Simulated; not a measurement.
# Sr2Ni3S2N2, PBE with on-site exact exchange: a self-consistent calculation at fixed positions

Program: an electronic-structure code (development build), plane waves with its own PAW datasets. The cell is a known structure type with other elements put in, at an estimated volume. It was generated, and needn't be a real material.

## Input

Lengths are in Å, energies in eV and positions fractional. Keys for the starting density, mixing and convergence are left out.

```yaml
crystal:
  lattice:
    - [0.0, 3.91740142, 0.0]
    - [3.91740142, 0.0, 0.0]
    - [1.95870071, 1.95870071, -9.10271187]
  atoms:
    - { symbol: Sr, position: [0.5921, 0.5921, 0.8158], spin: 0.0 }
    - { symbol: Sr, position: [0.4079, 0.4079, 0.1842], spin: 0.0 }
    - { symbol: Ni, position: [0.0, 0.0, 0.0], spin: 2.0 }
    - { symbol: S, position: [0.171, 0.171, 0.658], spin: 0.0 }
    - { symbol: S, position: [0.829, 0.829, 0.342], spin: 0.0 }
    - { symbol: Ni, position: [0.25, 0.75, 0.5], spin: -2.0 }
    - { symbol: Ni, position: [0.75, 0.25, 0.5], spin: -2.0 }
    - { symbol: "N", position: [0.0, 0.5, 0.0], spin: 0.0 }
    - { symbol: "N", position: [0.5, 0.0, 0.0], spin: 0.0 }
kpoints:
  mp_grid: { grid: [5, 5, 2], shift: [0.0, 0.0, 0.0] }
magnetization:
  spin_polarized: true
scf:
  occupations: { method: cold, width: 0.1118 }
hamiltonian:
  pseudopotentials: { kind: paw }
  xc: pbe
  hubbard:
    projectors: all-electron-ortho-atomic
    sites: [{ species: Ni, l: d, exx: { coeff: 0.28 } }]
basis:
  ecutwfc: 420
```

## Result

- Free energy: -27145.4017 eV per cell, -3016.1557 eV per atom (its zero depends on the PAW datasets)
- Energy extrapolated to zero smearing: -27145.4033 eV per cell
- Valence electrons: 96
- k-points at the start of the run: 26 (the crystal's symmetry wasn't imposed)
- Spin: collinear
- Total spin moment of the cell: about -1.7 μB

Electrons near each atom are the smooth valence density's integral over a sphere (radii in Å: Sr 1.40, Ni 1.38, S 1.32, N 1.02). The spheres may overlap, only waves up to 11 Å⁻¹ are summed, and the values aren't ionic charges. The spin moments are the program's own, from other spheres that don't overlap.

| Atom | Electrons | Spin moment, μB |
|---|---|---|
| Sr 1 | 8.19 | 0.00 |
| Sr 2 | 8.19 | 0.00 |
| Ni 3 | 17.97 | 1.35 |
| S 4 | 5.46 | -0.05 |
| S 5 | 5.46 | -0.05 |
| Ni 6 | 17.47 | -1.07 |
| Ni 7 | 17.47 | -1.07 |
| N 8 | 4.78 | -0.27 |
| N 9 | 4.77 | -0.39 |

Long-wave Fourier components of the smooth valence density, as its integral over the cell times exp(-iG·r), in electrons:

| h k l | d, Å | Re | Im |
|---|---|---|---|
| 0 0 1 | 9.103 | -6.44 | 0.00 |
| 0 0 2 | 4.551 | 43.0 | 0.00 |
| 0 1 0 | 3.830 | 8.29 | 0.00 |
| 0 1 1 | 3.830 | 8.23 | 0.00 |
| 1 0 0 | 3.830 | 8.21 | 0.00 |
| 1 0 1 | 3.830 | 8.21 | 0.00 |
| 0 1 2 | 3.291 | 9.60 | 0.00 |
| 0 1 -1 | 3.291 | 9.54 | 0.00 |
| 1 0 2 | 3.291 | 9.51 | 0.00 |
| 1 0 -1 | 3.291 | 9.51 | 0.00 |
| 0 0 3 | 3.034 | -10.6 | 0.00 |
| 1 1 1 | 2.770 | -6.72 | 0.00 |
| 1 -1 0 | 2.770 | -6.72 | 0.00 |
| 0 1 3 | 2.667 | 22.9 | 0.00 |

This state isn't known to be the ground state.
